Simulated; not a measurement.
# Na4Cl4, PBE: a self-consistent calculation at fixed positions

Program: an electronic-structure code (development build), plane waves with its own PAW datasets. The cell is disordered. It was generated, and needn't be a real material.

## Input

Lengths are in Å, energies in eV and positions fractional. Keys for the starting density, mixing and convergence are left out.

```yaml
crystal:
  lattice:
    - [5.848228, -0.450466, 0.479861]
    - [0.235658, 5.119474, -0.245172]
    - [0.790025, 1.136249, 6.442175]
  atoms:
    - { symbol: Na, position: [0.276493, 0.06672, 0.68425] }
    - { symbol: Na, position: [0.82567, 0.645712, 0.810009] }
    - { symbol: Na, position: [0.672701, 0.810441, 0.363853] }
    - { symbol: Na, position: [0.001283, 0.343646, 0.21721] }
    - { symbol: Cl, position: [0.718, 0.114721, 0.96523] }
    - { symbol: Cl, position: [0.338315, 0.54014, 0.855798] }
    - { symbol: Cl, position: [0.491034, 0.399579, 0.177646] }
    - { symbol: Cl, position: [0.216393, 0.589963, 0.501738] }
kpoints:
  mp_grid: { grid: [3, 4, 3], shift: [0.5, 0.5, 0.0] }
magnetization:
  spin_polarized: false
scf:
  occupations: { method: fermi_dirac }
  lower_state_search: "off"
hamiltonian:
  pseudopotentials: { kind: paw }
  xc: pbe
basis:
  ecutwfc: 420
```

## Result

- Free energy: -10270.3994 eV per cell, -1283.7999 eV per atom (its zero depends on the PAW datasets)
- Energy extrapolated to zero smearing: -10270.3820 eV per cell
- Valence electrons: 64
- k-points at the start of the run: 18
- Spin: not polarised

Electrons near each atom are the smooth valence density's integral over a sphere (radii in Å: Na 1.40, Cl 1.28). The spheres may overlap, only waves up to 11 Å⁻¹ are summed, and the values aren't ionic charges.

| Atom | Electrons |
|---|---|
| Na 1 | 8.19 |
| Na 2 | 8.27 |
| Na 3 | 8.20 |
| Na 4 | 8.22 |
| Cl 5 | 6.26 |
| Cl 6 | 6.30 |
| Cl 7 | 6.31 |
| Cl 8 | 6.26 |

Long-wave Fourier components of the smooth valence density, as its integral over the cell times exp(-iG·r), in electrons:

| h k l | d, Å | Re | Im |
|---|---|---|---|
| 0 0 1 | 6.411 | 2.49 | 1.65 |
| 1 0 0 | 5.772 | -2.45 | 0.79 |
| 0 1 0 | 5.077 | -9.68 | 1.18 |
| 1 0 1 | 4.769 | 7.21 | 8.59 |
| 0 1 1 | 4.282 | -10.3 | -4.27 |
| 1 -1 0 | 3.932 | 3.79 | 6.33 |
| 1 0 -1 | 3.931 | -7.46 | 8.06 |
| 0 1 -1 | 3.734 | 2.33 | -12.5 |
| 1 1 0 | 3.703 | -11.4 | 0.35 |
| 1 1 1 | 3.574 | 6.31 | 2.88 |
| 1 -1 1 | 3.386 | 14.6 | 1.09 |
| 1 -1 -1 | 3.319 | -17.2 | -2.59 |
| 0 0 2 | 3.205 | -12.9 | 6.09 |
| 1 0 2 | 3.063 | -17.8 | -2.39 |

This state isn't known to be the ground state.
